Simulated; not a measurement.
# Cu2La2Se2O2, r2SCAN +U: a self-consistent calculation at fixed positions

Program: an electronic-structure code (development build), plane waves with its own PAW datasets. The cell is a slab in vacuum. It was generated, and needn't be a real material.

## Input

Lengths are in Å, energies in eV and positions fractional. Keys for the starting density, mixing and convergence are left out.

```yaml
crystal:
  lattice:
    - [9.663647, 0.0, 0.0]
    - [-1.660167, 5.527582, 0.0]
    - [0.0, 0.0, 12.438181]
  atoms:
    - { symbol: Cu, position: [0.569707, 0.115598, 0.086432], spin: 1.0 }
    - { symbol: Cu, position: [0.556441, 0.573921, 0.094565], spin: 1.0 }
    - { symbol: La, position: [0.178897, 0.131731, 0.049296] }
    - { symbol: La, position: [0.919994, 0.545174, 0.126567] }
    - { symbol: Se, position: [0.755657, 0.855319, 0.155849] }
    - { symbol: Se, position: [0.397515, 0.208731, 0.205736] }
    - { symbol: O, position: [0.09551, 0.846962, 0.197078] }
    - { symbol: O, position: [0.086746, 0.338962, 0.195956] }
kpoints:
  mp_grid: { grid: [2, 3, 1], shift: [0.0, 0.5, 0.0] }
magnetization:
  spin_polarized: true
scf:
  occupations: { method: fermi_dirac }
hamiltonian:
  pseudopotentials: { kind: paw }
  xc: r2scan
  hubbard:
    projectors: all-electron-ortho-atomic
    sites:
      - { species: Cu, l: d, u_eff: 6.11 }
      - { species: O, l: p, u_eff: 2.15 }
basis:
  ecutwfc: 500
```

## Result

- Free energy: -37882.1544 eV per cell, -4735.2693 eV per atom (its zero depends on the PAW datasets)
- Energy extrapolated to zero smearing: -37882.1219 eV per cell
- Valence electrons: 104
- k-points at the start of the run: 4
- Spin: collinear
- Total spin moment of the cell: about 0.0 μB

Electrons near each atom are the smooth valence density's integral over a sphere (radii in Å: Cu 1.40, La 1.40, Se 1.40, O 0.95). The spheres may overlap, only waves up to 11 Å⁻¹ are summed, and the values aren't ionic charges. The spin moments are the program's own, from other spheres that don't overlap.

| Atom | Electrons | Spin moment, μB |
|---|---|---|
| Cu 1 | 18.22 | 0.00 |
| Cu 2 | 18.40 | 0.00 |
| La 3 | 8.15 | 0.07 |
| La 4 | 8.25 | 0.04 |
| Se 5 | 15.08 | 0.00 |
| Se 6 | 14.92 | 0.00 |
| O 7 | 5.56 | -0.15 |
| O 8 | 5.43 | -0.70 |

Long-wave Fourier components of the smooth valence density, as the integral over the cell of the density times exp(-iG·r), in electrons:

| h k l | d, Å | Re | Im |
|---|---|---|---|
| 0 0 1 | 12.438 | 64.8 | -70.0 |
| 1 0 0 | 9.255 | -23.2 | 9.85 |
| 1 0 1 | 7.425 | -13.1 | 24.0 |
| 1 0 -1 | 7.425 | -24.4 | -1.85 |
| 0 0 2 | 6.219 | -5.69 | -73.6 |
| 0 1 0 | 5.528 | 7.93 | -9.52 |
| 1 -1 0 | 5.492 | 19.3 | -15.4 |
| 1 0 2 | 5.162 | 7.29 | 27.0 |
| 1 0 -2 | 5.162 | -25.3 | -13.1 |
| 0 1 1 | 5.051 | -1.75 | -9.93 |
| 0 1 -1 | 5.051 | 9.40 | 0.98 |
| 1 -1 1 | 5.024 | -0.63 | -21.1 |
| 1 -1 -1 | 5.024 | 22.0 | 6.73 |
| 2 0 0 | 4.628 | 17.8 | -19.8 |

This state isn't known to be the ground state.
